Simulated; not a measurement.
# Ru4La2, PBEsol: a self-consistent calculation at fixed positions

Program: an electronic-structure code (development build), plane waves with its own PAW datasets. The cell is a known structure type with other elements put in, then strained and with its atoms displaced. It was generated, and needn't be a real material.

## Input

Lengths are in Å, energies in eV and positions fractional. Keys for the starting density, mixing and convergence are left out.

```yaml
crystal:
  lattice:
    - [-0.003008, 3.876967, 3.874967]
    - [3.867888, 0.000143, 3.871816]
    - [3.870049, 3.875977, -0.002018]
  atoms:
    - { symbol: Ru, position: [0.652867, 0.607234, 0.615182] }
    - { symbol: Ru, position: [0.139162, 0.645647, 0.590954] }
    - { symbol: Ru, position: [0.66171, 0.65546, 0.088695] }
    - { symbol: Ru, position: [0.575692, 0.108027, 0.6342] }
    - { symbol: La, position: [0.008564, 0.988246, 0.986612] }
    - { symbol: La, position: [0.265643, 0.273907, 0.28352] }
kpoints:
  mp_grid: { grid: [4, 4, 4], shift: [0.5, 0.0, 0.5] }
magnetization:
  spin_polarized: false
scf:
  occupations: { method: fermi_dirac }
  lower_state_search: "off"
hamiltonian:
  pseudopotentials: { kind: paw }
  xc: pbesol
basis:
  ecutwfc: 420
```

## Result

- Free energy: -35588.2679 eV per cell, -5931.3780 eV per atom (its zero depends on the PAW datasets)
- Energy extrapolated to zero smearing: -35588.1315 eV per cell
- Valence electrons: 86
- k-points at the start of the run: 32
- Spin: not polarised

Electrons near each atom are the smooth valence density's integral over a sphere (radii in Å: Ru 1.40, La 1.40). The spheres may overlap, only waves up to 11 Å⁻¹ are summed, and the values aren't ionic charges.

| Atom | Electrons |
|---|---|
| Ru 1 | 15.16 |
| Ru 2 | 15.15 |
| Ru 3 | 15.15 |
| Ru 4 | 15.24 |
| La 5 | 8.42 |
| La 6 | 8.48 |

Long-wave Fourier components of the smooth valence density, as its integral over the cell times exp(-iG·r), in electrons:

| h k l | d, Å | Re | Im |
|---|---|---|---|
| 1 0 0 | 4.476 | -10.9 | 10.0 |
| 0 0 1 | 4.474 | -12.5 | 11.9 |
| 1 1 1 | 4.471 | -5.97 | -11.7 |
| 0 1 0 | 4.471 | -9.06 | 14.2 |
| 1 0 1 | 3.876 | 0.44 | 2.30 |
| 1 1 0 | 3.874 | -7.59 | 1.33 |
| 0 1 1 | 3.870 | 2.31 | 3.18 |
| 2 1 1 | 2.741 | 3.59 | 2.61 |
| 1 0 -1 | 2.740 | 7.07 | 7.59 |
| 0 1 -1 | 2.740 | 7.00 | -0.19 |
| 1 -1 0 | 2.739 | 6.44 | -5.21 |
| 1 1 2 | 2.739 | 5.25 | 2.14 |
| 1 2 1 | 2.736 | 6.19 | -10.8 |
| 2 0 1 | 2.338 | 10.1 | 14.2 |

This state isn't known to be the ground state.
